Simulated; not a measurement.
# Co2C2O6, a composed functional +U: a self-consistent calculation at fixed positions

Program: an electronic-structure code (development build), plane waves with its own PAW datasets. The cell is strained, with displaced atoms. It was generated, and needn't be a real material.

## Input

Lengths are in Å, energies in eV and positions fractional. Keys for the starting density, mixing and convergence are left out.

```yaml
crystal:
  lattice:
    - [4.738907, -0.038879, -0.031488]
    - [-2.403124, 4.144077, 0.043637]
    - [-0.011242, -2.715296, 4.96961]
  atoms:
    - { symbol: Co, position: [0.979815, 0.982954, 0.992647] }
    - { symbol: Co, position: [0.495596, 0.995627, 0.515748] }
    - { symbol: C, position: [0.284163, 0.519596, 0.762902] }
    - { symbol: C, position: [0.743508, 0.510482, 0.240794] }
    - { symbol: O, position: [0.982193, 0.213155, 0.762543] }
    - { symbol: O, position: [0.502582, 0.485686, 0.748] }
    - { symbol: O, position: [0.249044, 0.774313, 0.757281] }
    - { symbol: O, position: [0.025029, 0.786423, 0.251548] }
    - { symbol: O, position: [0.480525, 0.508496, 0.244199] }
    - { symbol: O, position: [0.733508, 0.211704, 0.268887] }
kpoints:
  mp_grid: { grid: [5, 5, 4], shift: [0.0, 0.0, 0.5] }
magnetization:
  spin_polarized: false
scf:
  occupations: { method: fermi_dirac }
  lower_state_search: "off"
hamiltonian:
  pseudopotentials: { kind: paw }
  xc: { exchange: { slater: 0.41, b88: 0.59 }, correlation: pbesol }
  hubbard: { projectors: atomic, sites: [{ species: Co, l: d, u_eff: 1.83 }] }
basis:
  ecutwfc: 420
```

## Result

- Free energy: -14046.3501 eV per cell, -1404.6350 eV per atom (its zero depends on the PAW datasets)
- Energy extrapolated to zero smearing: -14046.2099 eV per cell
- Valence electrons: 78
- k-points at the start of the run: 50
- Spin: not polarised

Electrons near each atom are the smooth valence density's integral over a sphere (radii in Å: Co 1.39, C 1.06, O 0.95). The spheres may overlap, only waves up to 11 Å⁻¹ are summed, and the values aren't ionic charges.

| Atom | Electrons |
|---|---|
| Co 1 | 16.44 |
| Co 2 | 16.42 |
| C 3 | 6.09 |
| C 4 | 5.52 |
| O 5 | 5.74 |
| O 6 | 6.19 |
| O 7 | 5.85 |
| O 8 | 5.89 |
| O 9 | 5.96 |
| O 10 | 5.67 |

Eigenvalues of the Hubbard occupation matrices (for one spin):

- Co 1 3d: 0.42 0.52 0.98 0.99 0.99
- Co 2 3d: 0.42 0.52 0.98 0.99 0.99

Long-wave Fourier components of the smooth valence density, as the integral over the cell of the density times exp(-iG·r), in electrons:

| h k l | d, Å | Re | Im |
|---|---|---|---|
| 0 0 1 | 4.987 | 0.58 | 2.16 |
| 1 -1 0 | 4.007 | 1.41 | 0.55 |
| 0 1 -1 | 3.962 | -0.93 | -0.11 |
| 1 0 0 | 3.932 | -1.23 | 0.67 |
| 0 1 0 | 3.632 | 16.7 | 2.14 |
| 1 -1 1 | 3.593 | 15.9 | 0.20 |
| 1 0 -1 | 3.589 | 14.7 | 1.82 |
| 1 -1 -1 | 2.800 | 34.1 | 1.02 |
| 0 1 -2 | 2.752 | 30.8 | 1.67 |
| 1 0 1 | 2.751 | 33.9 | 0.63 |
| 0 0 2 | 2.494 | -3.65 | 0.43 |
| 0 1 1 | 2.438 | 0.04 | 2.48 |
| 1 0 -2 | 2.418 | 1.38 | -2.32 |
| 1 -1 2 | 2.404 | -2.02 | 1.84 |

This state isn't known to be the ground state. Spin polarisation was switched off, and a magnetic state may lie much lower.
